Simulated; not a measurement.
# Be10Si5, a composed functional: a self-consistent calculation at fixed positions

Program: an electronic-structure code (development build), plane waves with its own PAW datasets. The cell is a slab in vacuum. It was generated, and needn't be a real material.

## Input

Lengths are in Å, energies in eV and positions fractional. Keys for the starting density, mixing and convergence are left out.

```yaml
crystal:
  lattice:
    - [3.661267, 0.0, 0.0]
    - [1.830577, -3.17076, 0.0]
    - [0.0, 0.0, 31.182529]
  atoms:
    - { symbol: Be, position: [0.347596, 0.440921, 0.30154996] }
    - { symbol: Be, position: [0.700251, 0.732738, 0.39416117] }
    - { symbol: Be, position: [0.004458, 0.04045, 0.48433976] }
    - { symbol: Be, position: [0.350238, 0.41887, 0.59470394] }
    - { symbol: Be, position: [0.696057, 0.734311, 0.68576205] }
    - { symbol: Be, position: [0.032859, 0.058758, 0.34810641] }
    - { symbol: Be, position: [0.375666, 0.344777, 0.43275627] }
    - { symbol: Be, position: [0.681272, 0.68241, 0.54003129] }
    - { symbol: Be, position: [0.021907, 0.082754, 0.63836169] }
    - { symbol: Be, position: [0.336132, 0.453878, 0.72741146] }
    - { symbol: Si, position: [0.0581, 0.996458, 0.27258854] }
    - { symbol: Si, position: [0.384206, 0.356564, 0.36963837] }
    - { symbol: Si, position: [0.763102, 0.712647, 0.46613232] }
    - { symbol: Si, position: [0.954408, 0.050953, 0.57150352] }
    - { symbol: Si, position: [0.419354, 0.435851, 0.66787746] }
kpoints:
  mp_grid: { grid: [6, 6, 1], shift: [0.0, 0.0, 0.0] }
magnetization:
  spin_polarized: false
scf:
  occupations: { method: gaussian, width: 0.0519 }
  lower_state_search: "off"
hamiltonian:
  pseudopotentials: { kind: paw }
  xc: { exchange: r2scan, correlation: pbesol }
efield:
  axis: 3
  dipole_correction: true
  amplitude: -0.197
basis:
  ecutwfc: 500
```

## Result

- Free energy: -4134.3975 eV per cell, -275.6265 eV per atom (its zero depends on the PAW datasets)
- Energy extrapolated to zero smearing: -4134.3935 eV per cell
- Valence electrons: 40
- k-points at the start of the run: 20
- Spin: not polarised

Electrons near each atom are the smooth valence density's integral over a sphere (radii in Å: Be 1.31, Si 1.40). The spheres may overlap, only waves up to 11 Å⁻¹ are summed, and the values aren't ionic charges.

| Atom | Electrons |
|---|---|
| Be 1 | 2.19 |
| Be 2 | 2.24 |
| Be 3 | 2.15 |
| Be 4 | 2.20 |
| Be 5 | 2.22 |
| Be 6 | 2.20 |
| Be 7 | 2.29 |
| Be 8 | 1.90 |
| Be 9 | 2.22 |
| Be 10 | 1.69 |
| Si 11 | 3.16 |
| Si 12 | 4.11 |
| Si 13 | 3.94 |
| Si 14 | 3.86 |
| Si 15 | 4.17 |

Long-wave Fourier components of the smooth valence density, as its integral over the cell times exp(-iG·r), in electrons:

| h k l | d, Å | Re | Im |
|---|---|---|---|
| 0 0 1 | 31.183 | -25.6 | -1.29 |
| 0 0 2 | 15.591 | 0.31 | 0.29 |
| 0 0 3 | 10.394 | 8.94 | 0.57 |
| 0 0 4 | 7.796 | -2.21 | 0.94 |
| 0 0 5 | 6.237 | -2.83 | -2.08 |
| 0 0 6 | 5.197 | 0.29 | 0.21 |
| 0 0 7 | 4.455 | 2.24 | 1.61 |
| 0 0 8 | 3.898 | -1.20 | 0.46 |
| 0 0 9 | 3.465 | 0.25 | -4.32 |
| 1 0 0 | 3.171 | 0.11 | -0.52 |
| 0 1 0 | 3.171 | -0.61 | -0.65 |
| 1 1 0 | 3.171 | 2.25 | 2.32 |
| 1 0 1 | 3.155 | -1.08 | -1.79 |
| 1 0 -1 | 3.155 | 0.70 | 0.33 |

This state isn't known to be the ground state.
